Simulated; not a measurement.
# O5Li5Bi, a composed functional: a self-consistent calculation at fixed positions

Program: an electronic-structure code (development build), plane waves with its own PAW datasets. The cell is a known structure type with other elements put in, at an estimated volume, with no exact symmetry. It was generated, and needn't be a real material.

## Input

Lengths are in Å, energies in eV and positions fractional. Keys for the starting density, mixing and convergence are left out.

```yaml
crystal:
  lattice:
    - [0.0050776, 4.01919205, -0.04235877]
    - [4.66911373, -2.00349826, 0.02004362]
    - [1.85994224, 0.05961806, -5.41839389]
  atoms:
    - { symbol: O, position: [0.506348, 0.987389, 0.928423] }
    - { symbol: O, position: [0.796828, 0.673533, 0.27295] }
    - { symbol: Li, position: [0.271057, 0.552486, 0.343299] }
    - { symbol: Bi, position: [0.013084, 0.999147, 0.983053] }
    - { symbol: Li, position: [0.718618, 0.413039, 0.673789] }
    - { symbol: O, position: [0.17706, 0.337711, 0.635466] }
    - { symbol: Li, position: [0.994739, 0.940538, 0.44144] }
    - { symbol: Li, position: [0.661507, 0.289939, 0.178767] }
    - { symbol: O, position: [0.863128, 0.69202, 0.810398] }
    - { symbol: O, position: [0.109268, 0.258864, 0.147591] }
    - { symbol: Li, position: [0.29552, 0.598195, 0.83067] }
kpoints:
  mp_grid: { grid: [5, 4, 4], shift: [0.5, 0.0, 0.0] }
magnetization:
  spin_polarized: false
scf:
  occupations: { method: fermi_dirac }
  lower_state_search: "off"
hamiltonian:
  pseudopotentials: { kind: paw }
  xc: { exchange: rpbe, correlation: lda }
basis:
  ecutwfc: 420
```

## Result

- Free energy: -16436.8005 eV per cell, -1494.2546 eV per atom (its zero depends on the PAW datasets)
- Energy extrapolated to zero smearing: -16436.8005 eV per cell
- Valence electrons: 60
- k-points at the start of the run: 42
- Spin: not polarised

Electrons near each atom are the smooth valence density's integral over a sphere (radii in Å: O 0.95, Li 1.40, Bi 1.40). The spheres may overlap, only waves up to 11 Å⁻¹ are summed, and the values aren't ionic charges.

| Atom | Electrons |
|---|---|
| O 1 | 5.88 |
| O 2 | 5.92 |
| Li 3 | 4.27 |
| Bi 4 | 14.28 |
| Li 5 | 4.11 |
| O 6 | 5.82 |
| Li 7 | 3.88 |
| Li 8 | 3.39 |
| O 9 | 5.85 |
| O 10 | 6.02 |
| Li 11 | 3.92 |

Long-wave Fourier components of the smooth valence density, as the integral over the cell of the density times exp(-iG·r), in electrons:

| h k l | d, Å | Re | Im |
|---|---|---|---|
| 0 0 1 | 5.417 | 15.2 | 2.48 |
| 0 1 0 | 4.418 | 3.76 | -0.13 |
| 0 1 1 | 4.147 | 13.2 | 1.01 |
| 1 -1 0 | 3.664 | 14.9 | 0.06 |
| 1 0 0 | 3.652 | 15.1 | 0.22 |
| 1 0 1 | 3.269 | 5.35 | -0.35 |
| 1 -1 -1 | 3.212 | 1.48 | 2.18 |
| 0 1 -1 | 2.982 | 14.0 | 0.14 |
| 1 -1 1 | 2.884 | 2.20 | -3.93 |
| 1 0 -1 | 2.833 | 1.04 | 2.49 |
| 0 1 2 | 2.740 | 0.80 | 2.17 |
| 0 0 2 | 2.708 | -2.10 | 2.00 |
| 1 1 1 | 2.430 | -0.64 | -4.15 |
| 1 -2 -1 | 2.413 | 2.99 | 3.28 |

This state isn't known to be the ground state.
